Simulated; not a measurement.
# In2Ce4Ge4, PBE: a self-consistent calculation at fixed positions

Program: an electronic-structure code (development build), plane waves with its own PAW datasets. The cell is strained, with displaced atoms. It was generated, and needn't be a real material.

## Input

Lengths are in Å, energies in eV and positions fractional. Keys for the starting density, mixing and convergence are left out.

```yaml
crystal:
  lattice:
    - [7.825276, 0.028377, 0.019519]
    - [0.028377, 7.792542, -0.016694]
    - [0.011307, -0.00967, 4.484635]
  atoms:
    - { symbol: In, position: [0.009178, 0.998421, 0.992077] }
    - { symbol: In, position: [0.508533, 0.506184, 0.003048] }
    - { symbol: Ce, position: [0.171973, 0.672323, 0.516333] }
    - { symbol: Ce, position: [0.304734, 0.192406, 0.513768] }
    - { symbol: Ce, position: [0.812283, 0.32942, 0.509262] }
    - { symbol: Ce, position: [0.708014, 0.804402, 0.492782] }
    - { symbol: Ge, position: [0.366269, 0.868076, 0.951809] }
    - { symbol: Ge, position: [0.117214, 0.397033, 0.011401] }
    - { symbol: Ge, position: [0.611944, 0.113997, 0.003346] }
    - { symbol: Ge, position: [0.904546, 0.628792, 0.974213] }
kpoints:
  mp_grid: { grid: [3, 3, 4], shift: [0.0, 0.5, 0.0] }
magnetization:
  spin_polarized: false
scf:
  occupations: { method: fermi_dirac }
  lower_state_search: "off"
hamiltonian:
  pseudopotentials: { kind: paw }
  xc: pbe
basis:
  ecutwfc: 420
```

## Result

- Free energy: -54683.7327 eV per cell, -5468.3733 eV per atom (its zero depends on the PAW datasets)
- Energy extrapolated to zero smearing: -54683.2240 eV per cell
- Valence electrons: 130
- k-points at the start of the run: 19
- Spin: not polarised

Electrons near each atom are the smooth valence density's integral over a sphere (radii in Å: In 1.40, Ce 1.40, Ge 1.40). The spheres may overlap, only waves up to 11 Å⁻¹ are summed, and the values aren't ionic charges.

| Atom | Electrons |
|---|---|
| In 1 | 11.42 |
| In 2 | 11.42 |
| Ce 3 | 9.33 |
| Ce 4 | 9.26 |
| Ce 5 | 9.27 |
| Ce 6 | 9.26 |
| Ge 7 | 12.85 |
| Ge 8 | 12.99 |
| Ge 9 | 12.80 |
| Ge 10 | 13.06 |

Long-wave Fourier components of the smooth valence density, as its integral over the cell times exp(-iG·r), in electrons:

| h k l | d, Å | Re | Im |
|---|---|---|---|
| 1 0 0 | 7.825 | 4.41 | -2.08 |
| 0 1 0 | 7.792 | -3.40 | 3.37 |
| 1 1 0 | 5.542 | -10.5 | 3.10 |
| 1 -1 0 | 5.502 | -11.0 | -2.91 |
| 0 0 1 | 4.485 | 35.7 | 6.13 |
| 2 0 0 | 3.913 | 5.00 | -2.68 |
| 1 0 1 | 3.899 | 2.22 | -2.60 |
| 0 2 0 | 3.896 | 4.30 | -1.06 |
| 0 1 -1 | 3.894 | 4.62 | 0.43 |
| 1 0 -1 | 3.882 | -2.14 | -2.29 |
| 0 1 1 | 3.880 | -2.99 | 3.79 |
| 2 1 0 | 3.507 | -16.9 | 2.19 |
| 1 2 0 | 3.498 | 12.9 | -0.36 |
| 1 -1 1 | 3.487 | -1.75 | -3.35 |

This state isn't known to be the ground state.
